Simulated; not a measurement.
# ZrF6Li2Na6O2Ca2, PBE: a self-consistent calculation at fixed positions

Program: an electronic-structure code (development build), plane waves with its own PAW datasets. The cell is a stack of two films. It was generated, and needn't be a real material.

## Input

Lengths are in Å, energies in eV and positions fractional. Keys for the starting density, mixing and convergence are left out.

```yaml
crystal:
  lattice:
    - [4.737778, -0.029308, -0.028064]
    - [-0.028333, 4.515853, 0.050199]
    - [-0.084078, 0.155568, 13.95483]
  atoms:
    - { symbol: Zr, position: [0.396854, 0.300381, 0.27072] }
    - { symbol: F, position: [0.575076, 0.54971, 0.166427] }
    - { symbol: F, position: [0.068776, 0.5534, 0.272009] }
    - { symbol: F, position: [0.073935, 0.544475, 0.05388] }
    - { symbol: F, position: [0.72276, 0.041496, 0.272062] }
    - { symbol: F, position: [0.749978, 0.044511, 0.054559] }
    - { symbol: F, position: [0.240205, 0.032089, 0.162107] }
    - { symbol: Li, position: [0.392025, 0.791013, 0.05381] }
    - { symbol: Li, position: [0.910744, 0.790977, 0.162647] }
    - { symbol: Na, position: [0.098656, 0.339762, 0.438573] }
    - { symbol: Na, position: [0.098921, 0.35804, 0.734805] }
    - { symbol: Na, position: [0.59317, 0.351103, 0.589514] }
    - { symbol: Na, position: [0.594083, 0.342647, 0.882197] }
    - { symbol: Na, position: [0.600263, 0.849662, 0.443339] }
    - { symbol: Na, position: [0.591354, 0.843706, 0.735858] }
    - { symbol: O, position: [0.598397, 0.335177, 0.441206] }
    - { symbol: O, position: [0.596065, 0.337918, 0.737688] }
    - { symbol: Ca, position: [0.09241, 0.845113, 0.587899] }
    - { symbol: Ca, position: [0.096489, 0.840985, 0.884649] }
kpoints:
  mp_grid: { grid: [4, 4, 2], shift: [0.5, 0.5, 0.5] }
magnetization:
  spin_polarized: false
scf:
  occupations: { method: fermi_dirac }
  lower_state_search: "off"
hamiltonian:
  pseudopotentials: { kind: paw }
  xc: pbe
basis:
  ecutwfc: 420
```

## Result

- Free energy: -23137.3728 eV per cell, -1217.7565 eV per atom (its zero depends on the PAW datasets)
- Energy extrapolated to zero smearing: -23137.2309 eV per cell
- Valence electrons: 146
- k-points at the start of the run: 16
- Spin: not polarised

Electrons near each atom are the smooth valence density's integral over a sphere (radii in Å: Zr 1.40, F 0.96, Li 1.40, Na 1.40, O 0.95, Ca 1.40). The spheres may overlap, only waves up to 11 Å⁻¹ are summed, and the values aren't ionic charges.

| Atom | Electrons |
|---|---|
| Zr 1 | 10.32 |
| F 2 | 6.73 |
| F 3 | 6.76 |
| F 4 | 6.67 |
| F 5 | 6.75 |
| F 6 | 6.65 |
| F 7 | 6.72 |
| Li 8 | 3.33 |
| Li 9 | 3.69 |
| Na 10 | 8.50 |
| Na 11 | 8.53 |
| Na 12 | 8.79 |
| Na 13 | 8.57 |
| Na 14 | 8.52 |
| Na 15 | 8.58 |
| O 16 | 5.57 |
| O 17 | 5.60 |
| Ca 18 | 8.51 |
| Ca 19 | 8.39 |

Long-wave Fourier components of the smooth valence density, as its integral over the cell times exp(-iG·r), in electrons:

| h k l | d, Å | Re | Im |
|---|---|---|---|
| 0 0 1 | 13.951 | -4.89 | -8.08 |
| 0 0 2 | 6.976 | -13.9 | -5.55 |
| 1 0 0 | 4.737 | -11.1 | 4.88 |
| 0 0 3 | 4.651 | -9.92 | -6.40 |
| 0 1 0 | 4.515 | -7.55 | -12.0 |
| 1 0 -1 | 4.502 | 11.4 | -1.98 |
| 1 0 1 | 4.470 | 2.42 | -2.84 |
| 0 1 1 | 4.324 | 2.71 | 7.71 |
| 0 1 -1 | 4.268 | 5.22 | 10.6 |
| 1 0 -2 | 3.941 | 9.19 | 5.35 |
| 1 0 2 | 3.898 | 5.34 | 1.18 |
| 0 1 2 | 3.829 | 12.0 | 4.62 |
| 0 1 -2 | 3.752 | -4.13 | 9.78 |
| 0 0 4 | 3.488 | 9.55 | 5.99 |

This state isn't known to be the ground state.
